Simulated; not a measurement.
# Cl4Ga2H8C2, a composed functional: a self-consistent calculation at fixed positions

Program: an electronic-structure code (development build), plane waves with its own PAW datasets. The cell is a known structure type with other elements put in, then strained and with its atoms displaced. It was generated, and needn't be a real material.

## Input

Lengths are in Å, energies in eV and positions fractional. Keys for the starting density, mixing and convergence are left out.

```yaml
crystal:
  lattice:
    - [6.202142, 0.050657, -0.079147]
    - [-2.943084, 5.816701, 0.049902]
    - [-1.026675, -2.683635, 7.667882]
  atoms:
    - { symbol: Cl, position: [0.96777, 0.847365, 0.15811] }
    - { symbol: Cl, position: [0.052535, 0.17304, 0.843205] }
    - { symbol: Cl, position: [0.457176, 0.671367, 0.349735] }
    - { symbol: Cl, position: [0.539733, 0.308663, 0.649544] }
    - { symbol: Ga, position: [0.77344, 0.624459, 0.301437] }
    - { symbol: Ga, position: [0.214505, 0.366457, 0.689201] }
    - { symbol: H, position: [0.947059, 0.713308, 0.468149] }
    - { symbol: H, position: [0.048403, 0.283352, 0.526971] }
    - { symbol: C, position: [0.659337, 0.296951, 0.174933] }
    - { symbol: C, position: [0.321681, 0.698142, 0.813491] }
    - { symbol: H, position: [0.551616, 0.230819, 0.057367] }
    - { symbol: H, position: [0.45994, 0.766161, 0.932305] }
    - { symbol: H, position: [0.591335, 0.191593, 0.280961] }
    - { symbol: H, position: [0.423896, 0.812653, 0.730814] }
    - { symbol: H, position: [0.855067, 0.286504, 0.171299] }
    - { symbol: H, position: [0.179767, 0.716573, 0.842391] }
kpoints:
  mp_grid: { grid: [4, 3, 3], shift: [0.0, 0.5, 0.5] }
magnetization:
  spin_polarized: false
scf:
  occupations: { method: methfessel_paxton, width: 0.0158 }
  lower_state_search: "off"
hamiltonian:
  pseudopotentials: { kind: paw }
  xc: { exchange: { pbe: 0.79, b88: 0.21 }, correlation: lda }
total_charge: 1
basis:
  ecutwfc: 420
```

## Result

- Free energy: -12677.9741 eV per cell, -792.3734 eV per atom (its zero depends on the PAW datasets)
- Energy extrapolated to zero smearing: -12677.9741 eV per cell
- Valence electrons: 69
- k-points at the start of the run: 19
- Spin: not polarised

Electrons near each atom are the smooth valence density's integral over a sphere (radii in Å: Cl 1.28, Ga 1.40, H 0.66, C 1.06). The spheres may overlap, only waves up to 11 Å⁻¹ are summed, and the values aren't ionic charges.

| Atom | Electrons |
|---|---|
| Cl 1 | 6.15 |
| Cl 2 | 6.23 |
| Cl 3 | 6.12 |
| Cl 4 | 6.09 |
| Ga 5 | 12.79 |
| Ga 6 | 12.88 |
| H 7 | 0.71 |
| H 8 | 0.74 |
| C 9 | 4.25 |
| C 10 | 4.46 |
| H 11 | 1.04 |
| H 12 | 0.92 |
| H 13 | 0.71 |
| H 14 | 0.78 |
| H 15 | 0.70 |
| H 16 | 1.00 |

Long-wave Fourier components of the smooth valence density, as its integral over the cell times exp(-iG·r), in electrons:

| h k l | d, Å | Re | Im |
|---|---|---|---|
| 0 0 1 | 7.660 | -5.19 | -0.18 |
| 0 1 0 | 5.518 | -16.4 | -1.14 |
| 0 1 -1 | 5.394 | -11.7 | -0.07 |
| 1 -1 0 | 5.393 | 15.2 | 0.03 |
| 1 0 0 | 5.340 | 0.24 | -0.80 |
| 1 0 -1 | 5.092 | -21.1 | -0.30 |
| 1 -1 1 | 4.497 | -23.9 | -1.52 |
| 1 -1 -1 | 4.328 | 14.9 | 0.42 |
| 0 1 1 | 3.910 | 28.6 | 0.88 |
| 1 0 1 | 3.903 | 31.0 | 0.73 |
| 0 0 2 | 3.830 | -25.1 | -0.88 |
| 0 1 -2 | 3.780 | 27.0 | 0.10 |
| 1 0 -2 | 3.624 | 3.12 | 0.32 |
| 1 1 -1 | 3.344 | 13.4 | 1.33 |

This state isn't known to be the ground state.
